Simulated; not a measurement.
# P16Sc16, a composed functional: a self-consistent calculation at fixed positions

Program: an electronic-structure code (development build), plane waves with its own PAW datasets. The cell is strained, with displaced atoms. It was generated, and needn't be a real material. It carries a charge of -1 e.

## Input

Lengths are in Å, energies in eV and positions fractional. Keys for the starting density, mixing and convergence are left out.

```yaml
crystal:
  lattice:
    - [-5.338495, 0.020581, 5.084925]
    - [2.857255, -5.490214, 2.709889]
    - [8.32657, 5.28618, 7.966795]
  atoms:
    - { symbol: P, position: [0.993796, 0.88397, 0.374205] }
    - { symbol: P, position: [0.248742, 0.62382, 0.622144] }
    - { symbol: P, position: [0.003019, 0.38019, 0.875106] }
    - { symbol: P, position: [0.995727, 0.620521, 0.127132] }
    - { symbol: P, position: [0.502176, 0.377876, 0.870164] }
    - { symbol: P, position: [0.248701, 0.120734, 0.127403] }
    - { symbol: P, position: [0.250468, 0.378135, 0.372583] }
    - { symbol: P, position: [0.991348, 0.129781, 0.621392] }
    - { symbol: P, position: [0.737859, 0.123781, 0.124413] }
    - { symbol: P, position: [0.499352, 0.866979, 0.380323] }
    - { symbol: P, position: [0.509029, 0.11979, 0.629469] }
    - { symbol: P, position: [0.251536, 0.880999, 0.876081] }
    - { symbol: P, position: [0.755812, 0.638553, 0.620206] }
    - { symbol: P, position: [0.74855, 0.877124, 0.872556] }
    - { symbol: P, position: [0.502409, 0.634152, 0.121855] }
    - { symbol: P, position: [0.744443, 0.381077, 0.376495] }
    - { symbol: Sc, position: [0.001783, 0.992104, 0.001766] }
    - { symbol: Sc, position: [0.247681, 0.745045, 0.253864] }
    - { symbol: Sc, position: [0.011629, 0.491805, 0.501101] }
    - { symbol: Sc, position: [0.99572, 0.744381, 0.753435] }
    - { symbol: Sc, position: [0.502687, 0.490767, 0.503856] }
    - { symbol: Sc, position: [0.247172, 0.259616, 0.749521] }
    - { symbol: Sc, position: [0.253958, 0.500613, 0.001521] }
    - { symbol: Sc, position: [0.993148, 0.24522, 0.251564] }
    - { symbol: Sc, position: [0.750347, 0.252822, 0.752084] }
    - { symbol: Sc, position: [0.503808, 0.996233, 0.003365] }
    - { symbol: Sc, position: [0.501245, 0.238196, 0.252421] }
    - { symbol: Sc, position: [0.246344, 0.998437, 0.503647] }
    - { symbol: Sc, position: [0.746307, 0.753026, 0.255282] }
    - { symbol: Sc, position: [0.742792, 0.003157, 0.50419] }
    - { symbol: Sc, position: [0.499802, 0.754511, 0.753546] }
    - { symbol: Sc, position: [0.75737, 0.504982, 0.005585] }
kpoints:
  mp_grid: { grid: [3, 3, 2], shift: [0.5, 0.5, 0.5] }
magnetization:
  spin_polarized: false
scf:
  occupations: { method: fermi_dirac }
  lower_state_search: "off"
hamiltonian:
  pseudopotentials: { kind: paw }
  xc: { exchange: { pbe: 0.54, rpw86: 0.46 }, correlation: lyp }
total_charge: -1
basis:
  ecutwfc: 420
```

## Result

- Free energy: -46573.3056 eV per cell, -1455.4158 eV per atom (its zero depends on the PAW datasets)
- Energy extrapolated to zero smearing: -46573.2292 eV per cell
- Valence electrons: 257
- k-points at the start of the run: 9
- Spin: not polarised

Electrons near each atom are the smooth valence density's integral over a sphere (radii in Å: P 1.39, Sc 1.40). The spheres may overlap, only waves up to 11 Å⁻¹ are summed, and the values aren't ionic charges.

| Atom | Electrons |
|---|---|
| P 1 | 4.72 |
| P 2 | 4.74 |
| P 3 | 4.73 |
| P 4 | 4.75 |
| P 5 | 4.70 |
| P 6 | 4.71 |
| P 7 | 4.73 |
| P 8 | 4.73 |
| P 9 | 4.75 |
| P 10 | 4.73 |
| P 11 | 4.75 |
| P 12 | 4.71 |
| P 13 | 4.71 |
| P 14 | 4.74 |
| P 15 | 4.72 |
| P 16 | 4.72 |
| Sc 17 | 9.57 |
| Sc 18 | 9.59 |
| Sc 19 | 9.62 |
| Sc 20 | 9.60 |
| Sc 21 | 9.61 |
| Sc 22 | 9.59 |
| Sc 23 | 9.57 |
| Sc 24 | 9.59 |
| Sc 25 | 9.61 |
| Sc 26 | 9.64 |
| Sc 27 | 9.59 |
| Sc 28 | 9.57 |
| Sc 29 | 9.61 |
| Sc 30 | 9.67 |
| Sc 31 | 9.61 |
| Sc 32 | 9.61 |

Long-wave Fourier components of the smooth valence density, as the integral over the cell of the density times exp(-iG·r), in electrons:

| h k l | d, Å | Re | Im |
|---|---|---|---|
| 0 0 1 | 12.437 | -0.67 | 0.09 |
| 1 0 0 | 7.364 | -0.29 | 1.10 |
| 0 1 0 | 6.630 | 0.36 | 0.50 |
| 1 0 -1 | 6.438 | -0.05 | 0.14 |
| 0 1 1 | 6.375 | 0.26 | 0.77 |
| 1 0 1 | 6.240 | 0.34 | 0.37 |
| 0 0 2 | 6.219 | 0.17 | -0.38 |
| 0 1 -1 | 5.438 | -0.07 | 2.96 |
| 0 1 2 | 5.038 | -1.03 | -0.02 |
| 1 -1 0 | 4.989 | -1.70 | 2.03 |
| 1 -1 -1 | 4.923 | 0.36 | -1.41 |
| 1 1 0 | 4.868 | -1.68 | 1.53 |
| 1 0 -2 | 4.837 | -0.51 | -1.06 |
| 1 1 1 | 4.723 | -1.37 | -1.21 |

This state isn't known to be the ground state.
